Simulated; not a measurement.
# Fe2Al4O8, a composed functional: a self-consistent calculation at fixed positions

Program: an electronic-structure code (development build), plane waves with its own PAW datasets. The cell is strained, with displaced atoms. It was generated, and needn't be a real material.

## Input

Lengths are in Å, energies in eV and positions fractional. Keys for the starting density, mixing and convergence are left out.

```yaml
crystal:
  lattice:
    - [0.074283, 3.927111, 4.157588]
    - [4.074713, 0.122634, 4.109237]
    - [4.144484, 3.948531, 0.052863]
  atoms:
    - { symbol: Fe, position: [0.12951, 0.171768, 0.089524] }
    - { symbol: Fe, position: [0.880539, 0.853498, 0.880577] }
    - { symbol: Al, position: [0.493799, 0.513419, 0.524417] }
    - { symbol: Al, position: [0.034428, 0.460746, 0.515897] }
    - { symbol: Al, position: [0.491423, 0.508548, 0.988892] }
    - { symbol: Al, position: [0.497211, 0.962127, 0.544087] }
    - { symbol: O, position: [0.310571, 0.224462, 0.254249] }
    - { symbol: O, position: [0.308375, 0.729287, 0.751895] }
    - { symbol: O, position: [0.272394, 0.274597, 0.697009] }
    - { symbol: O, position: [0.712396, 0.310136, 0.722745] }
    - { symbol: O, position: [0.683087, 0.302604, 0.265113] }
    - { symbol: O, position: [0.743004, 0.709454, 0.771878] }
    - { symbol: O, position: [0.254909, 0.758371, 0.191664] }
    - { symbol: O, position: [0.662634, 0.77536, 0.325628] }
kpoints:
  mp_grid: { grid: [4, 4, 4], shift: [0.0, 0.0, 0.0] }
magnetization:
  spin_polarized: false
scf:
  occupations: { method: fermi_dirac }
  lower_state_search: "off"
hamiltonian:
  pseudopotentials: { kind: paw }
  xc:
    exchange: { pbe: { weight: 1.0, kappa: 1.195, mu: 0.1294 } }
    correlation: lyp
basis:
  ecutwfc: 420
```

## Result

- Free energy: -15491.7552 eV per cell, -1106.5539 eV per atom (its zero depends on the PAW datasets)
- Energy extrapolated to zero smearing: -15491.5134 eV per cell
- Valence electrons: 92
- k-points at the start of the run: 36
- Spin: not polarised

Electrons near each atom are the smooth valence density's integral over a sphere (radii in Å: Fe 1.40, Al 1.40, O 0.95). The spheres may overlap, only waves up to 11 Å⁻¹ are summed, and the values aren't ionic charges.

| Atom | Electrons |
|---|---|
| Fe 1 | 16.25 |
| Fe 2 | 15.87 |
| Al 3 | 4.86 |
| Al 4 | 3.59 |
| Al 5 | 5.10 |
| Al 6 | 4.94 |
| O 7 | 5.83 |
| O 8 | 6.07 |
| O 9 | 5.99 |
| O 10 | 5.94 |
| O 11 | 5.78 |
| O 12 | 5.88 |
| O 13 | 5.76 |
| O 14 | 5.91 |

Long-wave Fourier components of the smooth valence density, as its integral over the cell times exp(-iG·r), in electrons:

| h k l | d, Å | Re | Im |
|---|---|---|---|
| 1 1 1 | 4.734 | -12.4 | 0.61 |
| 0 0 1 | 4.651 | 15.7 | 3.26 |
| 1 0 0 | 4.615 | 4.97 | -1.49 |
| 0 1 0 | 4.540 | 7.18 | -0.38 |
| 1 1 0 | 4.106 | -4.61 | -2.58 |
| 0 1 1 | 4.070 | -3.25 | -1.50 |
| 1 0 1 | 3.874 | 3.87 | -0.16 |
| 1 2 1 | 2.891 | -21.7 | 6.48 |
| 1 0 -1 | 2.890 | 24.7 | -7.14 |
| 1 1 2 | 2.858 | -22.2 | -5.46 |
| 2 1 1 | 2.854 | -23.6 | -5.52 |
| 0 1 -1 | 2.783 | 21.3 | 3.29 |
| 1 -1 0 | 2.757 | 21.9 | -2.34 |
| 2 2 1 | 2.487 | -7.65 | 1.00 |

This state isn't known to be the ground state.
